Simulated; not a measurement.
# Li2HSiSe4, BLYP: a self-consistent calculation at fixed positions

Program: an electronic-structure code (development build), plane waves with its own PAW datasets. The cell is a known structure type with other elements put in, then strained and with its atoms displaced. It was generated, and needn't be a real material.

## Input

Lengths are in Å, energies in eV and positions fractional. Keys for the starting density, mixing and convergence are left out.

```yaml
crystal:
  lattice:
    - [-3.319074, 3.28534, 3.945878]
    - [3.325008, -3.243557, 3.915923]
    - [3.31171, 3.236193, -3.910965]
  atoms:
    - { symbol: Li, position: [0.707463, 0.217611, 0.445045] }
    - { symbol: Li, position: [0.211189, 0.728869, 0.444554] }
    - { symbol: H, position: [0.492658, 0.495411, 0.994516] }
    - { symbol: Si, position: [0.997138, 0.004636, 0.989507] }
    - { symbol: Se, position: [0.349926, 0.330108, 0.385915] }
    - { symbol: Se, position: [0.669915, 0.078093, 0.016742] }
    - { symbol: Se, position: [0.998705, 0.95728, 0.617709] }
    - { symbol: Se, position: [0.020179, 0.643297, 0.969802] }
kpoints:
  mp_grid: { grid: [4, 4, 4], shift: [0.0, 0.0, 0.0] }
magnetization:
  spin_polarized: false
scf:
  occupations: { method: fermi_dirac }
  lower_state_search: "off"
hamiltonian:
  pseudopotentials: { kind: paw }
  xc: blyp
basis:
  ecutwfc: 420
```

## Result

- Free energy: -22986.8090 eV per cell, -2873.3511 eV per atom (its zero depends on the PAW datasets)
- Energy extrapolated to zero smearing: -22986.7076 eV per cell
- Valence electrons: 75
- k-points at the start of the run: 36
- Spin: not polarised

Electrons near each atom are the smooth valence density's integral over a sphere (radii in Å: Li 1.40, H 0.66, Si 1.40, Se 1.40). The spheres may overlap, only waves up to 11 Å⁻¹ are summed, and the values aren't ionic charges.

| Atom | Electrons |
|---|---|
| Li 1 | 2.98 |
| Li 2 | 2.88 |
| H 3 | 0.42 |
| Si 4 | 4.25 |
| Se 5 | 15.14 |
| Se 6 | 15.11 |
| Se 7 | 15.14 |
| Se 8 | 15.11 |

Long-wave Fourier components of the smooth valence density, as its integral over the cell times exp(-iG·r), in electrons:

| h k l | d, Å | Re | Im |
|---|---|---|---|
| 0 1 0 | 5.075 | 12.0 | -4.20 |
| 1 0 -1 | 5.067 | 10.2 | 0.60 |
| 1 0 0 | 5.046 | 14.2 | -0.73 |
| 0 1 -1 | 4.993 | 13.4 | -0.05 |
| 1 -1 0 | 4.657 | 4.00 | -7.48 |
| 0 0 1 | 4.646 | 5.30 | -0.05 |
| 1 1 -1 | 3.931 | -17.6 | 1.07 |
| 1 -1 -1 | 3.318 | -32.3 | 1.17 |
| 1 -1 1 | 3.261 | -25.8 | 2.86 |
| 1 1 0 | 3.014 | 5.17 | 34.8 |
| 2 0 -1 | 3.014 | -1.87 | -31.5 |
| 0 2 -1 | 2.994 | 3.12 | -39.7 |
| 1 1 -2 | 2.988 | 8.15 | 36.8 |
| 2 -1 -1 | 2.773 | -7.47 | -18.9 |

This state isn't known to be the ground state.
